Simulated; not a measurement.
# Ba2Cu3Br2O4, PBE: a self-consistent calculation at fixed positions

Program: an electronic-structure code (development build), plane waves with its own PAW datasets. The cell matches entry 2002310 of the Crystallography Open Database, at 1.003 times its volume per atom.

## Input

Lengths are in Å, energies in eV and positions fractional. Keys for the starting density, mixing and convergence are left out.

```yaml
crystal:
  lattice:
    - [0.0, 5.546358, 0.0]
    - [5.546358, 0.0, 0.0]
    - [2.773179, 2.773179, -7.287855]
  atoms:
    - { symbol: Ba, position: [0.365, 0.365, 0.27] }
    - { symbol: Ba, position: [0.635, 0.635, 0.73] }
    - { symbol: Cu, position: [0.5, 0.0, 0.0] }
    - { symbol: Cu, position: [0.0, 0.5, 0.0] }
    - { symbol: Cu, position: [0.0, 0.0, 0.0] }
    - { symbol: Br, position: [0.75, 0.25, 0.5] }
    - { symbol: Br, position: [0.25, 0.75, 0.5] }
    - { symbol: O, position: [0.25, 0.25, 0.0] }
    - { symbol: O, position: [0.25, 0.75, 0.0] }
    - { symbol: O, position: [0.75, 0.75, 0.0] }
    - { symbol: O, position: [0.75, 0.25, 0.0] }
kpoints:
  mp_grid: { grid: [4, 4, 3], shift: [0.5, 0.5, 0.0] }
magnetization:
  spin_polarized: false
scf:
  occupations: { method: fermi_dirac }
  lower_state_search: "off"
hamiltonian:
  pseudopotentials: { kind: paw }
  xc: pbe
basis:
  ecutwfc: 420
```

## Result

- Free energy: -39616.6147 eV per cell, -3601.5104 eV per atom (its zero depends on the PAW datasets)
- Energy extrapolated to zero smearing: -39616.5531 eV per cell
- Valence electrons: 115
- k-points at the start of the run: 16
- Spin: not polarised

Electrons near each atom are the smooth valence density's integral over a sphere (radii in Å: Ba 1.40, Cu 1.40, Br 1.40, O 0.95). The spheres may overlap, only waves up to 11 Å⁻¹ are summed, and the values aren't ionic charges.

| Atom | Electrons |
|---|---|
| Ba 1 | 7.37 |
| Ba 2 | 7.37 |
| Cu 3 | 19.01 |
| Cu 4 | 19.01 |
| Cu 5 | 19.00 |
| Br 6 | 6.17 |
| Br 7 | 6.17 |
| O 8 | 5.64 |
| O 9 | 5.64 |
| O 10 | 5.64 |
| O 11 | 5.64 |

Long-wave Fourier components of the smooth valence density, as its integral over the cell times exp(-iG·r), in electrons:

| h k l | d, Å | Re | Im |
|---|---|---|---|
| 0 0 1 | 7.288 | 62.8 | 0.00 |
| 0 1 0 | 5.184 | 8.28 | 0.00 |
| 0 1 1 | 5.184 | 8.28 | 0.00 |
| 1 0 0 | 5.184 | 8.28 | 0.00 |
| 1 0 1 | 5.184 | 8.28 | 0.00 |
| 1 1 1 | 3.922 | -14.3 | 0.00 |
| 1 -1 0 | 3.922 | -14.3 | 0.00 |
| 0 1 2 | 3.655 | 23.3 | 0.00 |
| 0 1 -1 | 3.655 | 23.3 | 0.00 |
| 1 0 2 | 3.655 | 23.3 | 0.00 |
| 1 0 -1 | 3.655 | 23.3 | 0.00 |
| 0 0 2 | 3.644 | 65.4 | 0.00 |
| 1 1 0 | 3.454 | -9.10 | 0.00 |
| 1 1 2 | 3.454 | -9.10 | 0.00 |

This state isn't known to be the ground state.
